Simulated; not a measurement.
# S8Tl4Pd2P2, r2SCAN: a self-consistent calculation at fixed positions

Program: an electronic-structure code (development build), plane waves with its own PAW datasets. The cell is a known structure type with other elements put in, then strained and with its atoms displaced. It was generated, and needn't be a real material.

## Input

Lengths are in Å, energies in eV and positions fractional. Keys for the starting density, mixing and convergence are left out.

```yaml
crystal:
  lattice:
    - [6.648167, -0.119585, 0.155867]
    - [-0.123473, 6.529042, -0.243873]
    - [-0.412347, -0.324018, 8.666716]
  atoms:
    - { symbol: S, position: [0.889329, 0.501628, 0.221908] }
    - { symbol: S, position: [0.128037, 0.013472, 0.7385] }
    - { symbol: S, position: [0.117538, 0.478848, 0.780089] }
    - { symbol: S, position: [0.893019, 0.979442, 0.200627] }
    - { symbol: Tl, position: [0.45889, 0.268995, 0.142875] }
    - { symbol: Tl, position: [0.596722, 0.727338, 0.849836] }
    - { symbol: S, position: [0.29723, 0.26753, 0.499641] }
    - { symbol: S, position: [0.719587, 0.759695, 0.462545] }
    - { symbol: Pd, position: [0.002636, 0.489906, 0.001496] }
    - { symbol: Pd, position: [0.998086, 0.031324, 0.003676] }
    - { symbol: P, position: [0.266054, 0.252971, 0.740141] }
    - { symbol: P, position: [0.729062, 0.726676, 0.276066] }
    - { symbol: Tl, position: [0.750513, 0.250111, 0.53409] }
    - { symbol: Tl, position: [0.207957, 0.764554, 0.472452] }
    - { symbol: S, position: [0.585226, 0.260275, 0.833955] }
    - { symbol: S, position: [0.473395, 0.762381, 0.166696] }
kpoints:
  mp_grid: { grid: [3, 3, 2], shift: [0.5, 0.5, 0.5] }
magnetization:
  spin_polarized: false
scf:
  occupations: { method: fermi_dirac }
  lower_state_search: "off"
hamiltonian:
  pseudopotentials: { kind: paw }
  xc: r2scan
basis:
  ecutwfc: 500
```

## Result

- Free energy: -68568.7823 eV per cell, -4285.5489 eV per atom (its zero depends on the PAW datasets)
- Energy extrapolated to zero smearing: -68568.6814 eV per cell
- Valence electrons: 146
- k-points at the start of the run: 9
- Spin: not polarised

Electrons near each atom are the smooth valence density's integral over a sphere (radii in Å: S 1.32, Tl 1.40, Pd 1.40, P 1.39). The spheres may overlap, only waves up to 11 Å⁻¹ are summed, and the values aren't ionic charges.

| Atom | Electrons |
|---|---|
| S 1 | 5.99 |
| S 2 | 5.86 |
| S 3 | 6.06 |
| S 4 | 6.11 |
| Tl 5 | 11.17 |
| Tl 6 | 11.17 |
| S 7 | 5.38 |
| S 8 | 6.07 |
| Pd 9 | 17.75 |
| Pd 10 | 17.65 |
| P 11 | 6.25 |
| P 12 | 6.99 |
| Tl 13 | 11.18 |
| Tl 14 | 11.18 |
| S 15 | 5.30 |
| S 16 | 5.55 |

Long-wave Fourier components of the smooth valence density, as its integral over the cell times exp(-iG·r), in electrons:

| h k l | d, Å | Re | Im |
|---|---|---|---|
| 0 0 1 | 8.656 | 22.0 | -0.84 |
| 1 0 0 | 6.644 | 18.0 | 4.99 |
| 0 1 0 | 6.512 | -3.02 | -4.78 |
| 0 1 -1 | 5.401 | -8.41 | -3.97 |
| 1 0 -1 | 5.339 | 10.7 | 2.70 |
| 1 0 1 | 5.205 | 23.5 | 3.43 |
| 0 1 1 | 5.027 | 2.00 | -4.92 |
| 1 -1 0 | 4.745 | 3.72 | -0.73 |
| 1 1 0 | 4.561 | 0.67 | -1.50 |
| 0 0 2 | 4.328 | 24.2 | -2.13 |
| 1 -1 1 | 4.225 | 6.19 | 6.99 |
| 1 1 -1 | 4.158 | -19.6 | -4.10 |
| 1 -1 -1 | 4.100 | 19.4 | 6.30 |
| 1 1 1 | 3.923 | -4.53 | -3.96 |

This state isn't known to be the ground state.
